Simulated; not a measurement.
# CH3, PBE: a self-consistent calculation at fixed positions

Program: an electronic-structure code (development build), plane waves with its own PAW datasets. The system is an isolated atom, molecule or cluster in a periodic box.

## Input

Lengths are in Å, energies in eV and positions fractional. Keys for the starting density, mixing and convergence are left out.

```yaml
crystal:
  lattice:
    - [10.789735, 0.0, 0.0]
    - [0.0, 9.189817, 0.0]
    - [0.0, 0.0, 10.467917]
  atoms:
    - { symbol: C, position: [0.495687414, 0.479964066, 0.507261847], spin: 1.0 }
    - { symbol: H, position: [0.577874928, 0.511913153, 0.572198269], spin: 0.0 }
    - { symbol: H, position: [0.422125072, 0.455989114, 0.559306148], spin: 0.0 }
    - { symbol: H, position: [0.485638411, 0.544010886, 0.427801731], spin: 0.0 }
kpoints:
  mp_grid: { grid: [1, 1, 1], shift: [0.0, 0.0, 0.0] }
magnetization:
  spin_polarized: true
scf:
  occupations: { method: gaussian, width: 0.0223 }
hamiltonian:
  pseudopotentials: { kind: paw }
  xc: pbe
basis:
  ecutwfc: 420
```

## Result

- Free energy: -296.8494 eV per cell, -74.2123 eV per atom (its zero depends on the PAW datasets)
- Energy extrapolated to zero smearing: -296.8494 eV per cell
- Valence electrons: 7
- k-points at the start of the run: 1
- Spin: collinear
- Total spin moment of the cell: about 1.0 μB

Electrons near each atom are the smooth valence density's integral over a sphere (radii in Å: C 1.06, H 0.66). The spheres may overlap, only waves up to 11 Å⁻¹ are summed, and the values aren't ionic charges. The spin moments are the program's own, from other spheres that don't overlap.

| Atom | Electrons | Spin moment, μB |
|---|---|---|
| C 1 | 4.30 | 0.14 |
| H 2 | 0.79 | -0.01 |
| H 3 | 1.01 | 0.00 |
| H 4 | 0.95 | 0.00 |

Long-wave Fourier components of the smooth valence density, as its integral over the cell times exp(-iG·r), in electrons:

| h k l | d, Å | Re | Im |
|---|---|---|---|
| 1 0 0 | 10.790 | -6.50 | -0.17 |
| 0 0 1 | 10.468 | -6.46 | 0.51 |
| 0 1 0 | 9.190 | -6.50 | -0.45 |
| 1 0 1 | 7.513 | 5.96 | -0.24 |
| 1 0 -1 | 7.513 | 6.08 | 0.59 |
| 1 1 0 | 6.996 | 5.93 | 0.56 |
| 1 -1 0 | 6.996 | 6.17 | -0.26 |
| 0 1 1 | 6.906 | 6.17 | -0.05 |
| 0 1 -1 | 6.906 | 5.85 | 0.91 |
| 1 1 1 | 5.817 | -5.58 | -0.21 |
| 1 1 -1 | 5.817 | -5.40 | -0.89 |
| 1 -1 1 | 5.817 | -5.50 | 0.69 |
| 1 -1 -1 | 5.817 | -5.92 | -0.21 |
| 2 0 0 | 5.395 | 5.24 | 0.32 |

This state isn't known to be the ground state.
